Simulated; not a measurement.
# Ge6Lu6Au6, PBE: a self-consistent calculation at fixed positions

Program: an electronic-structure code (development build), plane waves with its own PAW datasets. The cell is a slab in vacuum. It was generated, and needn't be a real material.

## Input

Lengths are in Å, energies in eV and positions fractional. Keys for the starting density, mixing and convergence are left out.

```yaml
crystal:
  lattice:
    - [4.481661, 0.0, 0.0]
    - [-2.214361, 8.241692, 0.0]
    - [0.0, 0.0, 19.629521]
  atoms:
    - { symbol: Ge, position: [0.558102, 0.19572, 0.07262] }
    - { symbol: Ge, position: [0.835164, 0.974295, 0.258158] }
    - { symbol: Ge, position: [0.292959, 0.799023, 0.420386] }
    - { symbol: Ge, position: [0.740067, 0.750842, 0.039418] }
    - { symbol: Ge, position: [0.11839, 0.514743, 0.203322] }
    - { symbol: Ge, position: [0.537636, 0.323012, 0.383066] }
    - { symbol: Lu, position: [0.303055, 0.835555, 0.133801] }
    - { symbol: Lu, position: [0.642203, 0.601164, 0.30258] }
    - { symbol: Lu, position: [0.030782, 0.406111, 0.47119] }
    - { symbol: Lu, position: [0.069922, 0.434982, 0.042096] }
    - { symbol: Lu, position: [0.479294, 0.204287, 0.208614] }
    - { symbol: Lu, position: [0.878071, 0.027798, 0.399003] }
    - { symbol: Au, position: [0.612056, 0.527594, 0.139085] }
    - { symbol: Au, position: [0.95752, 0.321561, 0.326036] }
    - { symbol: Au, position: [0.391146, 0.083314, 0.491056] }
    - { symbol: Au, position: [0.92878, 0.060631, 0.11552] }
    - { symbol: Au, position: [0.353556, 0.854033, 0.292452] }
    - { symbol: Au, position: [0.603393, 0.66859, 0.453466] }
kpoints:
  mp_grid: { grid: [4, 3, 1], shift: [0.5, 0.0, 0.0] }
magnetization:
  spin_polarized: false
scf:
  occupations: { method: fermi_dirac }
  lower_state_search: "off"
hamiltonian:
  pseudopotentials: { kind: paw }
  xc: pbe
basis:
  ecutwfc: 420
```

## Result

- Free energy: -193063.4408 eV per cell, -10725.7467 eV per atom (its zero depends on the PAW datasets)
- Energy extrapolated to zero smearing: -193063.2919 eV per cell
- Valence electrons: 348
- k-points at the start of the run: 6
- Spin: not polarised

Electrons near each atom are the smooth valence density's integral over a sphere (radii in Å: Ge 1.40, Lu 1.40, Au 1.40). The spheres may overlap, only waves up to 11 Å⁻¹ are summed, and the values aren't ionic charges.

| Atom | Electrons |
|---|---|
| Ge 1 | 13.07 |
| Ge 2 | 13.23 |
| Ge 3 | 13.55 |
| Ge 4 | 12.73 |
| Ge 5 | 12.99 |
| Ge 6 | 13.38 |
| Lu 7 | 22.81 |
| Lu 8 | 22.82 |
| Lu 9 | 22.75 |
| Lu 10 | 22.70 |
| Lu 11 | 22.83 |
| Lu 12 | 22.89 |
| Au 13 | 18.00 |
| Au 14 | 18.11 |
| Au 15 | 17.75 |
| Au 16 | 17.94 |
| Au 17 | 18.11 |
| Au 18 | 18.13 |

Long-wave Fourier components of the smooth valence density, as its integral over the cell times exp(-iG·r), in electrons:

| h k l | d, Å | Re | Im |
|---|---|---|---|
| 0 0 1 | 19.630 | -23.0 | -212 |
| 0 0 2 | 9.815 | 17.9 | 0.02 |
| 0 1 0 | 8.242 | -6.50 | -8.67 |
| 0 1 1 | 7.599 | -9.42 | 2.80 |
| 0 1 -1 | 7.599 | -8.72 | 6.36 |
| 0 0 3 | 6.543 | -23.9 | -81.6 |
| 0 1 2 | 6.312 | -13.7 | -9.46 |
| 0 1 -2 | 6.312 | -7.97 | -7.15 |
| 0 1 3 | 5.125 | -15.5 | 4.79 |
| 0 1 -3 | 5.125 | -12.5 | 8.82 |
| 0 0 4 | 4.907 | 0.88 | 1.47 |
| 1 0 0 | 4.328 | -14.3 | 12.8 |
| 1 -1 0 | 4.321 | -19.1 | 19.1 |
| 1 0 1 | 4.227 | 17.6 | 17.4 |

This state isn't known to be the ground state.
